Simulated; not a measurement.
# CsCdCl3, a composed functional: a self-consistent calculation at fixed positions

Program: an electronic-structure code (development build), plane waves with its own PAW datasets. The cell is strained, with displaced atoms. It was generated, and needn't be a real material.

## Input

Lengths are in Å, energies in eV and positions fractional. Keys for the starting density, mixing and convergence are left out.

```yaml
crystal:
  lattice:
    - [5.214157, -0.072128, 0.028742]
    - [-0.072128, 5.106284, -0.038802]
    - [0.028742, -0.038802, 5.164919]
  atoms:
    - { symbol: Cs, position: [0.002257, 0.970227, 0.96132] }
    - { symbol: Cd, position: [0.482433, 0.515478, 0.4758] }
    - { symbol: Cl, position: [0.022467, 0.488529, 0.505874] }
    - { symbol: Cl, position: [0.506072, 0.013483, 0.514145] }
    - { symbol: Cl, position: [0.491579, 0.508334, 0.991514] }
kpoints:
  mp_grid: { grid: [2, 2, 2], shift: [0, 0, 0] }
magnetization:
  spin_polarized: false
scf:
  occupations: { method: fermi_dirac, width: 0.0186 }
hamiltonian:
  pseudopotentials: { kind: paw }
  xc: { preset: r2scan0, exx: 0.192 }
basis:
  ecutwfc: 500
```

## Result

The hybrid ran on the mesh above. Its free energy and density were then corrected to a 4×4×4 mesh, by adding the change that an r2SCAN run showed between the two meshes.

- Free energy: -17213.0542 eV per cell, -3442.6108 eV per atom (its zero depends on the PAW datasets)
- Valence electrons: 50
- k-points at the start of the run: 8
- Spin: not polarised

Electrons near each atom are the smooth valence density's integral over a sphere (radii in Å: Cs 1.40, Cd 1.40, Cl 1.28). The spheres may overlap, only waves up to 11 Å⁻¹ are summed, and the values aren't ionic charges.

| Atom | Electrons |
|---|---|
| Cs 1 | 6.68 |
| Cd 2 | 18.66 |
| Cl 3 | 6.30 |
| Cl 4 | 6.28 |
| Cl 5 | 6.28 |

Long-wave Fourier components of the smooth valence density, as its integral over the cell times exp(-iG·r), in electrons:

| h k l | d, Å | Re | Im |
|---|---|---|---|
| 1 0 0 | 5.212 | -16.7 | -2.86 |
| 0 0 1 | 5.164 | -16.6 | -0.14 |
| 0 1 0 | 5.104 | -16.7 | 2.16 |
| 1 -1 0 | 3.699 | 14.4 | 3.51 |
| 1 0 1 | 3.688 | 14.1 | 4.65 |
| 0 1 -1 | 3.658 | 14.2 | -3.00 |
| 1 0 -1 | 3.649 | 14.5 | -0.97 |
| 0 1 1 | 3.604 | 14.2 | 3.43 |
| 1 1 0 | 3.597 | 14.5 | 1.76 |
| 1 -1 1 | 3.034 | 1.03 | -5.14 |
| 1 -1 -1 | 2.981 | -0.27 | -1.98 |
| 1 1 -1 | 2.956 | 0.09 | 1.22 |
| 1 1 1 | 2.947 | -0.23 | -1.97 |
| 2 0 0 | 2.606 | 22.2 | 1.89 |

This state isn't known to be the ground state.
